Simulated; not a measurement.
# Ba2Au4S4, a composed functional: a self-consistent calculation at fixed positions

Program: an electronic-structure code (development build), plane waves with its own PAW datasets. The cell is strained, with displaced atoms. It was generated, and needn't be a real material.

## Input

Lengths are in Å, energies in eV and positions fractional. Keys for the starting density, mixing and convergence are left out.

```yaml
crystal:
  lattice:
    - [0.03088, 6.46929, 0.08527]
    - [6.60598, 0.03088, -0.117069]
    - [3.43557, 3.164763, -6.334447]
  atoms:
    - { symbol: Ba, position: [0.38659, 0.674843, 0.710411] }
    - { symbol: Ba, position: [0.630623, 0.400098, 0.232984] }
    - { symbol: Au, position: [0.995653, 0.520844, 0.480616] }
    - { symbol: Au, position: [0.586853, 0.025584, 0.943739] }
    - { symbol: Au, position: [0.019887, 0.024332, 0.4577] }
    - { symbol: Au, position: [0.02177, 0.047076, 0.967772] }
    - { symbol: S, position: [0.102412, 0.364882, 0.263105] }
    - { symbol: S, position: [0.390593, 0.127157, 0.72115] }
    - { symbol: S, position: [0.883205, 0.697412, 0.713754] }
    - { symbol: S, position: [0.602168, 0.872522, 0.271432] }
kpoints:
  mp_grid: { grid: [3, 3, 3], shift: [0.0, 0.0, 0.5] }
magnetization:
  spin_polarized: false
scf:
  occupations: { method: fermi_dirac }
  lower_state_search: "off"
hamiltonian:
  pseudopotentials: { kind: paw }
  xc: { exchange: { pbe: 0.75, b88: 0.25 }, correlation: lyp }
basis:
  ecutwfc: 420
```

## Result

- Free energy: -68105.2413 eV per cell, -6810.5241 eV per atom (its zero depends on the PAW datasets)
- Energy extrapolated to zero smearing: -68105.2410 eV per cell
- Valence electrons: 120
- k-points at the start of the run: 14
- Spin: not polarised

Electrons near each atom are the smooth valence density's integral over a sphere (radii in Å: Ba 1.40, Au 1.40, S 1.32). The spheres may overlap, only waves up to 11 Å⁻¹ are summed, and the values aren't ionic charges.

| Atom | Electrons |
|---|---|
| Ba 1 | 7.37 |
| Ba 2 | 7.33 |
| Au 3 | 17.88 |
| Au 4 | 17.86 |
| Au 5 | 18.58 |
| Au 6 | 17.82 |
| S 7 | 6.08 |
| S 8 | 5.50 |
| S 9 | 5.81 |
| S 10 | 5.41 |

Long-wave Fourier components of the smooth valence density, as its integral over the cell times exp(-iG·r), in electrons:

| h k l | d, Å | Re | Im |
|---|---|---|---|
| 0 0 1 | 6.314 | -4.89 | 2.41 |
| 0 1 1 | 5.941 | 21.1 | 1.27 |
| 1 0 0 | 5.820 | 24.9 | 5.41 |
| 0 1 0 | 5.765 | 25.0 | -4.64 |
| 1 0 1 | 5.694 | -22.1 | 0.23 |
| 1 1 1 | 4.644 | -0.62 | 2.40 |
| 1 -1 0 | 4.597 | 0.78 | 6.37 |
| 1 -1 -1 | 3.797 | -0.47 | 11.3 |
| 1 1 2 | 3.752 | 4.30 | 0.96 |
| 1 1 0 | 3.730 | -3.10 | -1.17 |
| 1 -1 1 | 3.640 | 3.80 | 4.17 |
| 0 1 2 | 3.609 | 29.7 | 12.2 |
| 1 0 -1 | 3.572 | -26.6 | 13.5 |
| 0 1 -1 | 3.492 | 30.6 | -15.0 |

This state isn't known to be the ground state.
